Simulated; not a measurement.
# ZnWO6Sr2, PBE: a self-consistent calculation at fixed positions

Program: an electronic-structure code (development build), plane waves with its own PAW datasets. The cell matches entry 1541623 of the Crystallography Open Database, at 1.027 times its volume per atom.

## Input

Lengths are in Å, energies in eV and positions fractional. Keys for the starting density, mixing and convergence are left out.

```yaml
crystal:
  lattice:
    - [0.0, 4.013794, 4.013794]
    - [4.013794, 0.0, 4.013794]
    - [4.013794, 4.013794, 0.0]
  atoms:
    - { symbol: Zn, position: [0.5, 0.5, 0.5] }
    - { symbol: W, position: [0.0, 0.0, 0.0] }
    - { symbol: O, position: [0.725, 0.275, 0.275] }
    - { symbol: O, position: [0.275, 0.725, 0.275] }
    - { symbol: O, position: [0.275, 0.725, 0.725] }
    - { symbol: O, position: [0.725, 0.275, 0.725] }
    - { symbol: O, position: [0.275, 0.275, 0.725] }
    - { symbol: O, position: [0.725, 0.725, 0.275] }
    - { symbol: Sr, position: [0.25, 0.25, 0.25] }
    - { symbol: Sr, position: [0.75, 0.75, 0.75] }
kpoints:
  mp_grid: { grid: [4, 4, 4], shift: [0.0, 0.0, 0.0] }
magnetization:
  spin_polarized: false
scf:
  occupations: { method: fermi_dirac }
  lower_state_search: "off"
hamiltonian:
  pseudopotentials: { kind: paw }
  xc: pbe
basis:
  ecutwfc: 420
```

## Result

- Free energy: -24198.6608 eV per cell, -2419.8661 eV per atom (its zero depends on the PAW datasets)
- Energy extrapolated to zero smearing: -24198.6193 eV per cell
- Valence electrons: 82
- k-points at the start of the run: 8
- Spin: not polarised

Electrons near each atom are the smooth valence density's integral over a sphere (radii in Å: Zn 1.40, W 1.40, O 0.95, Sr 1.40). The spheres may overlap, only waves up to 11 Å⁻¹ are summed, and the values aren't ionic charges.

| Atom | Electrons |
|---|---|
| Zn 1 | 14.11 |
| W 2 | 11.95 |
| O 3 | 5.65 |
| O 4 | 5.65 |
| O 5 | 5.65 |
| O 6 | 5.65 |
| O 7 | 5.65 |
| O 8 | 5.65 |
| Sr 9 | 7.98 |
| Sr 10 | 7.98 |

Long-wave Fourier components of the smooth valence density, as its integral over the cell times exp(-iG·r), in electrons:

| h k l | d, Å | Re | Im |
|---|---|---|---|
| 0 0 1 | 4.635 | -4.94 | 0.00 |
| 0 1 0 | 4.635 | -4.94 | 0.00 |
| 1 0 0 | 4.635 | -4.94 | 0.00 |
| 1 1 1 | 4.635 | -4.94 | 0.00 |
| 0 1 1 | 4.014 | 17.3 | 0.00 |
| 1 0 1 | 4.014 | 17.3 | 0.00 |
| 1 1 0 | 4.014 | 17.3 | 0.00 |
| 0 1 -1 | 2.838 | 15.6 | 0.00 |
| 1 0 -1 | 2.838 | 15.6 | 0.00 |
| 1 1 2 | 2.838 | 15.6 | 0.00 |
| 1 2 1 | 2.838 | 15.6 | 0.00 |
| 1 -1 0 | 2.838 | 15.6 | 0.00 |
| 2 1 1 | 2.838 | 15.6 | 0.00 |
| 0 1 2 | 2.420 | -0.92 | 0.00 |

This state isn't known to be the ground state.
